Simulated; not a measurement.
# La2Se4Sr2O2, a composed functional: a self-consistent calculation at fixed positions

Program: an electronic-structure code (development build), plane waves with its own PAW datasets. The cell is a known structure type with other elements put in, at an estimated volume. It was generated, and needn't be a real material.

## Input

Lengths are in Å, energies in eV and positions fractional. Keys for the starting density, mixing and convergence are left out.

```yaml
crystal:
  lattice:
    - [0.0, 4.075287, 0.0]
    - [6.141667, -2.037643, 0.0]
    - [0.029607, 0.0, -8.847863]
  atoms:
    - { symbol: La, position: [0.23032, 0.46064, 0.80207] }
    - { symbol: La, position: [0.76968, 0.53936, 0.19793] }
    - { symbol: Se, position: [0.95307, 0.90614, 0.80056] }
    - { symbol: Se, position: [0.04693, 0.09386, 0.19944] }
    - { symbol: Se, position: [0.64068, 0.28136, 0.53517] }
    - { symbol: Se, position: [0.35932, 0.71864, 0.46483] }
    - { symbol: Sr, position: [0.5, 0.0, 0.0] }
    - { symbol: Sr, position: [0.0, 0.0, 0.5] }
    - { symbol: O, position: [0.6629, 0.3258, 0.9418] }
    - { symbol: O, position: [0.3371, 0.6742, 0.0582] }
kpoints:
  mp_grid: { grid: [5, 3, 2], shift: [0.5, 0.5, 0.0] }
magnetization:
  spin_polarized: false
scf:
  occupations: { method: fermi_dirac }
  lower_state_search: "off"
hamiltonian:
  pseudopotentials: { kind: paw }
  xc: { exchange: r2scan, correlation: pbesol }
basis:
  ecutwfc: 500
```

## Result

- Free energy: -42764.0543 eV per cell, -4276.4054 eV per atom (its zero depends on the PAW datasets)
- Energy extrapolated to zero smearing: -42763.9552 eV per cell
- Valence electrons: 118
- k-points at the start of the run: 16
- Spin: not polarised

Electrons near each atom are the smooth valence density's integral over a sphere (radii in Å: La 1.40, Se 1.40, Sr 1.40, O 0.95). The spheres may overlap, only waves up to 11 Å⁻¹ are summed, and the values aren't ionic charges.

| Atom | Electrons |
|---|---|
| La 1 | 8.02 |
| La 2 | 8.02 |
| Se 3 | 15.21 |
| Se 4 | 15.21 |
| Se 5 | 15.12 |
| Se 6 | 15.12 |
| Sr 7 | 8.66 |
| Sr 8 | 8.44 |
| O 9 | 5.72 |
| O 10 | 5.72 |

Long-wave Fourier components of the smooth valence density, as its integral over the cell times exp(-iG·r), in electrons:

| h k l | d, Å | Re | Im |
|---|---|---|---|
| 0 0 1 | 8.848 | -3.07 | 0.00 |
| 0 1 0 | 6.142 | 13.4 | 0.00 |
| 0 1 1 | 5.053 | 1.41 | 0.00 |
| 0 1 -1 | 5.037 | 5.06 | 0.00 |
| 0 0 2 | 4.424 | 13.9 | 0.00 |
| 1 0 0 | 3.868 | 4.01 | 0.00 |
| 1 -1 0 | 3.868 | 4.01 | 0.00 |
| 0 1 2 | 3.595 | -15.5 | 0.00 |
| 0 1 -2 | 3.584 | 5.81 | 0.00 |
| 1 0 1 | 3.546 | 2.06 | 0.00 |
| 1 -1 -1 | 3.546 | 2.06 | 0.00 |
| 1 0 -1 | 3.543 | 10.8 | 0.00 |
| 1 -1 1 | 3.543 | 10.8 | 0.00 |
| 0 2 0 | 3.071 | -0.51 | 0.00 |

This state isn't known to be the ground state.
